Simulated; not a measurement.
# C2NH5, PBE: a self-consistent calculation at fixed positions

Program: an electronic-structure code (development build), plane waves with its own PAW datasets. The system is an isolated atom, molecule or cluster in a periodic box.

## Input

Lengths are in Å, energies in eV and positions fractional. Keys for the starting density, mixing and convergence are left out.

```yaml
crystal:
  lattice:
    - [14.518139, 0.0, 0.0]
    - [0.0, 14.349324, 0.0]
    - [0.0, 0.0, 15.186839]
  atoms:
    - { symbol: C, position: [0.475163691, 0.479668715, 0.540867862] }
    - { symbol: C, position: [0.555873244, 0.519855963, 0.498725581] }
    - { symbol: "N", position: [0.579950491, 0.489682839, 0.423169061] }
    - { symbol: H, position: [0.456657118, 0.417671388, 0.516043346] }
    - { symbol: H, position: [0.489107528, 0.463357598, 0.605362111] }
    - { symbol: H, position: [0.412814756, 0.521682561, 0.550239534] }
    - { symbol: H, position: [0.587185244, 0.582328612, 0.521924315] }
    - { symbol: H, position: [0.543026158, 0.438483823, 0.394637889] }
kpoints:
  mp_grid: { grid: [1, 1, 1], shift: [0.0, 0.0, 0.0] }
magnetization:
  spin_polarized: false
scf:
  occupations: { method: gaussian, width: 0.0623 }
  lower_state_search: "off"
hamiltonian:
  pseudopotentials: { kind: paw }
  xc: pbe
total_charge: -1
basis:
  ecutwfc: 420
```

## Result

- Free energy: -966.1548 eV per cell, -120.7693 eV per atom (its zero depends on the PAW datasets)
- Energy extrapolated to zero smearing: -966.1370 eV per cell
- Valence electrons: 19
- k-points at the start of the run: 1
- Spin: not polarised

Electrons near each atom are the smooth valence density's integral over a sphere (radii in Å: C 1.06, N 1.02, H 0.66). The spheres may overlap, only waves up to 11 Å⁻¹ are summed, and the values aren't ionic charges.

| Atom | Electrons |
|---|---|
| C 1 | 4.91 |
| C 2 | 4.91 |
| N 3 | 5.40 |
| H 4 | 1.00 |
| H 5 | 0.96 |
| H 6 | 0.86 |
| H 7 | 0.91 |
| H 8 | 0.98 |

Long-wave Fourier components of the smooth valence density, as its integral over the cell times exp(-iG·r), in electrons:

| h k l | d, Å | Re | Im |
|---|---|---|---|
| 0 0 1 | 15.187 | -16.5 | -0.79 |
| 1 0 0 | 14.518 | -16.4 | 3.03 |
| 0 1 0 | 14.349 | -17.3 | -0.78 |
| 1 0 1 | 10.494 | 16.6 | -2.16 |
| 1 0 -1 | 10.494 | 13.3 | -3.39 |
| 0 1 1 | 10.430 | 15.7 | 1.49 |
| 0 1 -1 | 10.430 | 15.9 | -0.29 |
| 1 1 0 | 10.206 | 15.3 | -2.25 |
| 1 -1 0 | 10.206 | 16.0 | -3.82 |
| 1 1 1 | 8.471 | -15.5 | 1.29 |
| 1 1 -1 | 8.471 | -12.5 | 2.86 |
| 1 -1 1 | 8.471 | -16.3 | 2.86 |
| 1 -1 -1 | 8.471 | -13.0 | 3.81 |
| 0 0 2 | 7.593 | 12.5 | 1.29 |

This state isn't known to be the ground state.
